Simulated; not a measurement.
# TbRu3In2, r2SCAN: a self-consistent calculation at fixed positions

Program: an electronic-structure code (development build), plane waves with its own PAW datasets. The cell is a known structure type with other elements put in, then strained and with its atoms displaced. It was generated, and needn't be a real material.

## Input

Lengths are in Å, energies in eV and positions fractional. Keys for the starting density, mixing and convergence are left out.

```yaml
crystal:
  lattice:
    - [6.290675, -0.002849, 0.008488]
    - [-3.147805, 5.477413, 0.010473]
    - [0.004649, 0.009309, 3.457359]
  atoms:
    - { symbol: Tb, position: [0.007384, 0.991507, 0.94725], spin: 6.0 }
    - { symbol: Ru, position: [0.495187, 0.006621, 0.500822], spin: 2.0 }
    - { symbol: Ru, position: [0.546577, 0.505282, 0.522656], spin: 2.0 }
    - { symbol: Ru, position: [0.046401, 0.468145, 0.56164], spin: 2.0 }
    - { symbol: In, position: [0.318308, 0.677673, 0.020096] }
    - { symbol: In, position: [0.640239, 0.302753, 0.046618] }
kpoints:
  mp_grid: { grid: [4, 4, 5], shift: [0.0, 0.0, 0.5] }
magnetization:
  spin_polarized: true
scf:
  occupations: { method: fermi_dirac }
hamiltonian:
  pseudopotentials: { kind: paw }
  xc: r2scan
basis:
  ecutwfc: 500
```

## Result

- Free energy: -38847.4087 eV per cell, -6474.5681 eV per atom (its zero depends on the PAW datasets)
- Energy extrapolated to zero smearing: -38847.3030 eV per cell
- Valence electrons: 93
- k-points at the start of the run: 42
- Spin: collinear
- Total spin moment of the cell: about 5.0 μB

Electrons near each atom are the smooth valence density's integral over a sphere (radii in Å: Tb 1.40, Ru 1.40, In 1.40). The spheres may overlap, only waves up to 11 Å⁻¹ are summed, and the values aren't ionic charges. The spin moments are the program's own, from other spheres that don't overlap.

| Atom | Electrons | Spin moment, μB |
|---|---|---|
| Tb 1 | 16.53 | 6.09 |
| Ru 2 | 15.47 | -0.31 |
| Ru 3 | 15.21 | -0.51 |
| Ru 4 | 15.33 | -0.39 |
| In 5 | 12.28 | 0.00 |
| In 6 | 12.34 | 0.00 |

Long-wave Fourier components of the smooth valence density, as its integral over the cell times exp(-iG·r), in electrons:

| h k l | d, Å | Re | Im |
|---|---|---|---|
| 0 1 0 | 5.476 | -5.89 | -2.51 |
| 1 -1 0 | 5.457 | -9.26 | -0.46 |
| 1 0 0 | 5.453 | -9.25 | -2.62 |
| 0 0 1 | 3.457 | -3.36 | 6.36 |
| 1 -2 0 | 3.159 | 14.9 | -6.99 |
| 1 1 0 | 3.156 | 16.4 | 0.92 |
| 2 -1 0 | 3.145 | 21.4 | 15.0 |
| 0 1 1 | 2.930 | 12.8 | 2.24 |
| 1 0 1 | 2.926 | 14.7 | 5.98 |
| 1 -1 -1 | 2.921 | 12.4 | -5.90 |
| 1 -1 1 | 2.920 | 8.22 | 1.02 |
| 0 1 -1 | 2.916 | 14.2 | 2.35 |
| 1 0 -1 | 2.913 | 11.4 | -9.08 |
| 0 2 0 | 2.738 | 26.6 | 2.01 |

This state isn't known to be the ground state. An open f shell has many self-consistent states, and a run often ends in a higher one.
